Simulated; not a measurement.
# O4F4In4, r2SCAN: a self-consistent calculation at fixed positions

Program: an electronic-structure code (development build), plane waves with its own PAW datasets. The cell is strained, with displaced atoms. It was generated, and needn't be a real material.

## Input

Lengths are in Å, energies in eV and positions fractional. Keys for the starting density, mixing and convergence are left out.

```yaml
crystal:
  lattice:
    - [-4.023137, -0.065415, 3.522985]
    - [4.066976, -0.026811, 3.575026]
    - [0.045448, 5.008783, 3.482276]
  atoms:
    - { symbol: O, position: [0.728547, 0.979927, 0.539733] }
    - { symbol: O, position: [0.023356, 0.239297, 0.963204] }
    - { symbol: O, position: [0.242051, 0.024437, 0.483066] }
    - { symbol: O, position: [0.984662, 0.753152, 0.026856] }
    - { symbol: F, position: [0.521102, 0.491303, 0.013109] }
    - { symbol: F, position: [0.00081, 0.518893, 0.462319] }
    - { symbol: F, position: [0.555164, 0.526399, 0.467643] }
    - { symbol: F, position: [0.502489, 0.993284, 0.016727] }
    - { symbol: In, position: [0.681347, 0.3502, 0.290145] }
    - { symbol: In, position: [0.053193, 0.890897, 0.288518] }
    - { symbol: In, position: [0.27459, 0.642965, 0.790234] }
    - { symbol: In, position: [0.918013, 0.050873, 0.756301] }
kpoints:
  mp_grid: { grid: [4, 4, 4], shift: [0.0, 0.0, 0.0] }
magnetization:
  spin_polarized: false
scf:
  occupations: { method: fermi_dirac }
  lower_state_search: "off"
hamiltonian:
  pseudopotentials: { kind: paw }
  xc: r2scan
basis:
  ecutwfc: 500
```

## Result

- Free energy: -27962.3155 eV per cell, -2330.1930 eV per atom (its zero depends on the PAW datasets)
- Energy extrapolated to zero smearing: -27962.3155 eV per cell
- Valence electrons: 104
- k-points at the start of the run: 36
- Spin: not polarised

Electrons near each atom are the smooth valence density's integral over a sphere (radii in Å: O 0.95, F 0.96, In 1.40). The spheres may overlap, only waves up to 11 Å⁻¹ are summed, and the values aren't ionic charges.

| Atom | Electrons |
|---|---|
| O 1 | 5.78 |
| O 2 | 5.75 |
| O 3 | 5.79 |
| O 4 | 5.88 |
| F 5 | 6.75 |
| F 6 | 6.87 |
| F 7 | 6.93 |
| F 8 | 6.76 |
| In 9 | 12.22 |
| In 10 | 12.07 |
| In 11 | 11.53 |
| In 12 | 11.98 |

Long-wave Fourier components of the smooth valence density, as its integral over the cell times exp(-iG·r), in electrons:

| h k l | d, Å | Re | Im |
|---|---|---|---|
| 0 0 1 | 5.053 | -1.67 | -2.66 |
| 0 1 0 | 4.768 | 3.84 | 4.47 |
| 1 0 0 | 4.745 | 10.3 | 3.64 |
| 0 1 1 | 4.715 | -3.11 | 5.76 |
| 1 0 1 | 4.645 | 5.67 | -1.81 |
| 1 -1 0 | 4.045 | 2.85 | -4.89 |
| 1 1 1 | 3.548 | -4.90 | 2.52 |
| 1 -1 -1 | 3.173 | 27.7 | 5.51 |
| 1 -1 1 | 3.143 | -28.8 | 5.90 |
| 1 1 0 | 2.940 | 24.8 | 3.47 |
| 1 0 -1 | 2.877 | -9.46 | -6.14 |
| 0 1 -1 | 2.871 | 3.45 | -3.77 |
| 1 1 2 | 2.869 | -22.6 | 2.04 |
| 0 1 2 | 2.837 | -3.92 | -7.14 |

This state isn't known to be the ground state.
